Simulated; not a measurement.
# V4Pr2, a composed functional: a self-consistent calculation at fixed positions

Program: an electronic-structure code (development build), plane waves with its own PAW datasets. The cell is a known structure type with other elements put in, at an estimated volume. It was generated, and needn't be a real material.

## Input

Lengths are in Å, energies in eV and positions fractional. Keys for the starting density, mixing and convergence are left out.

```yaml
crystal:
  lattice:
    - [0.0, 4.114633, 4.114633]
    - [4.114633, 0.0, 4.114633]
    - [4.114633, 4.114633, 0.0]
  atoms:
    - { symbol: V, position: [0.625, 0.625, 0.625] }
    - { symbol: V, position: [0.125, 0.625, 0.625] }
    - { symbol: V, position: [0.625, 0.625, 0.125] }
    - { symbol: V, position: [0.625, 0.125, 0.625] }
    - { symbol: Pr, position: [0.0, 0.0, 0.0] }
    - { symbol: Pr, position: [0.25, 0.25, 0.25] }
kpoints:
  mp_grid: { grid: [4, 4, 4], shift: [0.0, 0.0, 0.0] }
magnetization:
  spin_polarized: false
scf:
  occupations: { method: fermi_dirac }
  lower_state_search: "off"
hamiltonian:
  pseudopotentials: { kind: paw }
  xc: { exchange: { b88: 0.33, slater: 0.67 }, correlation: pbesol }
basis:
  ecutwfc: 420
```

## Result

- Free energy: -25037.9072 eV per cell, -4172.9845 eV per atom (its zero depends on the PAW datasets)
- Energy extrapolated to zero smearing: -25037.4337 eV per cell
- Valence electrons: 78
- k-points at the start of the run: 8
- Spin: not polarised

Electrons near each atom are the smooth valence density's integral over a sphere (radii in Å: V 1.40, Pr 1.40). The spheres may overlap, only waves up to 11 Å⁻¹ are summed, and the values aren't ionic charges.

| Atom | Electrons |
|---|---|
| V 1 | 11.87 |
| V 2 | 11.87 |
| V 3 | 11.87 |
| V 4 | 11.87 |
| Pr 5 | 10.40 |
| Pr 6 | 10.40 |

Long-wave Fourier components of the smooth valence density, as its integral over the cell times exp(-iG·r), in electrons:

| h k l | d, Å | Re | Im |
|---|---|---|---|
| 0 0 1 | 4.751 | -6.14 | 6.14 |
| 0 1 0 | 4.751 | -6.14 | 6.14 |
| 1 0 0 | 4.751 | -6.14 | 6.14 |
| 1 1 1 | 4.751 | -6.14 | -6.14 |
| 0 1 -1 | 2.909 | 10.6 | 0.00 |
| 1 0 -1 | 2.909 | 10.6 | 0.00 |
| 1 1 2 | 2.909 | 10.6 | 0.00 |
| 1 2 1 | 2.909 | 10.6 | 0.00 |
| 1 -1 0 | 2.909 | 10.6 | 0.00 |
| 2 1 1 | 2.909 | 10.6 | 0.00 |
| 0 1 2 | 2.481 | 14.0 | 14.0 |
| 0 2 1 | 2.481 | 14.0 | 14.0 |
| 1 0 2 | 2.481 | 14.0 | 14.0 |
| 1 1 -1 | 2.481 | 14.0 | -14.0 |

This state isn't known to be the ground state.
